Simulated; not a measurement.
# H2Y2EuB, PBE: a self-consistent calculation at fixed positions

Program: an electronic-structure code (development build), plane waves with its own PAW datasets. The cell is a crystal's, with a point defect. It was generated, and needn't be a real material.

## Input

Lengths are in Å, energies in eV and positions fractional. Keys for the starting density, mixing and convergence are left out.

```yaml
crystal:
  lattice:
    - [2.112868, 3.632389, 0.026964]
    - [-2.095224, 3.622202, 0.008964]
    - [0.029531, 0.034031, 6.938413]
  atoms:
    - { symbol: H, position: [0.330495, 0.321887, 0.603287] }
    - { symbol: H, position: [0.662616, 0.664663, 0.389131] }
    - { symbol: "Y", position: [0.31041, 0.354325, 0.232283] }
    - { symbol: "Y", position: [0.659217, 0.675492, 0.779034] }
    - { symbol: Eu, position: [0.004838, 0.998327, 0.992539] }
    - { symbol: B, position: [0.198511, 0.862136, 0.456545] }
kpoints:
  mp_grid: { grid: [5, 5, 3], shift: [0.0, 0.5, 0.0] }
magnetization:
  spin_polarized: false
scf:
  occupations: { method: fermi_dirac }
  lower_state_search: "off"
hamiltonian:
  pseudopotentials: { kind: paw }
  xc: pbe
basis:
  ecutwfc: 420
```

## Result

- Free energy: -16640.1410 eV per cell, -2773.3568 eV per atom (its zero depends on the PAW datasets)
- Energy extrapolated to zero smearing: -16639.7568 eV per cell
- Valence electrons: 44
- k-points at the start of the run: 38
- Spin: not polarised

Electrons near each atom are the smooth valence density's integral over a sphere (radii in Å: H 0.66, Y 1.40, Eu 1.40, B 1.15). The spheres may overlap, only waves up to 11 Å⁻¹ are summed, and the values aren't ionic charges.

| Atom | Electrons |
|---|---|
| H 1 | 0.52 |
| H 2 | 0.56 |
| Y 3 | 9.04 |
| Y 4 | 9.03 |
| Eu 5 | 15.19 |
| B 6 | 2.30 |

Long-wave Fourier components of the smooth valence density, as its integral over the cell times exp(-iG·r), in electrons:

| h k l | d, Å | Re | Im |
|---|---|---|---|
| 0 0 1 | 6.938 | 13.7 | -0.14 |
| 1 0 0 | 3.647 | 5.16 | -2.68 |
| 0 1 0 | 3.632 | 4.82 | 2.07 |
| 1 1 0 | 3.627 | 5.54 | -0.91 |
| 0 0 2 | 3.469 | 1.06 | 2.73 |
| 1 0 1 | 3.245 | -0.10 | 0.78 |
| 1 1 1 | 3.227 | 17.2 | 0.07 |
| 0 1 -1 | 3.221 | 17.1 | -1.70 |
| 0 1 1 | 3.215 | 0.61 | 0.71 |
| 1 0 -1 | 3.212 | 18.9 | 1.96 |
| 1 1 -1 | 3.201 | -0.16 | -0.14 |
| 1 0 2 | 2.529 | 9.22 | 0.06 |
| 1 1 2 | 2.519 | 15.7 | 0.47 |
| 0 1 -2 | 2.512 | 15.8 | -0.56 |

This state isn't known to be the ground state.
